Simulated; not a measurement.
# Er2Ge2NiAl3, revPBE: a self-consistent calculation at fixed positions

Program: an electronic-structure code (development build), plane waves with its own PAW datasets. The cell is a crystal's, with a point defect. It was generated, and needn't be a real material.

## Input

Lengths are in Å, energies in eV and positions fractional. Keys for the starting density, mixing and convergence are left out.

```yaml
crystal:
  lattice:
    - [6.87482, 0.034446, 0.050408]
    - [-3.407579, 6.087648, 0.132368]
    - [0.030587, 0.110404, 4.259907]
  atoms:
    - { symbol: Er, position: [0.998059, 0.402581, 0.475531] }
    - { symbol: Er, position: [0.594887, 0.588175, 0.494838] }
    - { symbol: Ge, position: [0.673456, 0.345896, 0.99099] }
    - { symbol: Ge, position: [0.340916, 0.667288, 0.017162] }
    - { symbol: Ni, position: [0.997823, 0.995917, 0.478337] }
    - { symbol: Al, position: [0.752287, 0.994648, 0.012811] }
    - { symbol: Al, position: [0.230586, 0.229484, 0.998237] }
    - { symbol: Al, position: [0.998843, 0.765508, 0.995988] }
kpoints:
  mp_grid: { grid: [3, 3, 4], shift: [0.5, 0.5, 0.0] }
magnetization:
  spin_polarized: false
scf:
  occupations: { method: methfessel_paxton, width: 0.0743 }
  lower_state_search: "off"
hamiltonian:
  pseudopotentials: { kind: paw }
  xc: revpbe
basis:
  ecutwfc: 420
```

## Result

- Free energy: -40250.9321 eV per cell, -5031.3665 eV per atom (its zero depends on the PAW datasets)
- Energy extrapolated to zero smearing: -40250.9340 eV per cell
- Valence electrons: 99
- k-points at the start of the run: 19
- Spin: not polarised

Electrons near each atom are the smooth valence density's integral over a sphere (radii in Å: Er 1.40, Ge 1.40, Ni 1.38, Al 1.40). The spheres may overlap, only waves up to 11 Å⁻¹ are summed, and the values aren't ionic charges.

| Atom | Electrons |
|---|---|
| Er 1 | 20.02 |
| Er 2 | 20.04 |
| Ge 3 | 12.97 |
| Ge 4 | 12.94 |
| Ni 5 | 17.52 |
| Al 6 | 1.98 |
| Al 7 | 1.99 |
| Al 8 | 2.02 |

Long-wave Fourier components of the smooth valence density, as its integral over the cell times exp(-iG·r), in electrons:

| h k l | d, Å | Re | Im |
|---|---|---|---|
| 0 1 0 | 6.098 | -26.7 | 0.12 |
| 1 0 0 | 6.013 | 9.67 | 11.9 |
| 1 -1 0 | 5.965 | 10.6 | 9.92 |
| 0 0 1 | 4.255 | -23.5 | -6.04 |
| 0 1 1 | 3.577 | 2.27 | 1.39 |
| 1 0 1 | 3.537 | -27.6 | -12.5 |
| 1 1 0 | 3.514 | 28.4 | -23.7 |
| 1 -1 -1 | 3.486 | -29.0 | -7.75 |
| 1 -2 0 | 3.485 | 26.6 | -20.9 |
| 1 -1 1 | 3.443 | -22.9 | -8.18 |
| 2 -1 0 | 3.437 | 9.08 | 15.7 |
| 1 0 -1 | 3.413 | -25.2 | -4.99 |
| 0 1 -1 | 3.408 | 1.18 | 0.13 |
| 0 2 0 | 3.049 | 16.3 | 2.09 |

This state isn't known to be the ground state.
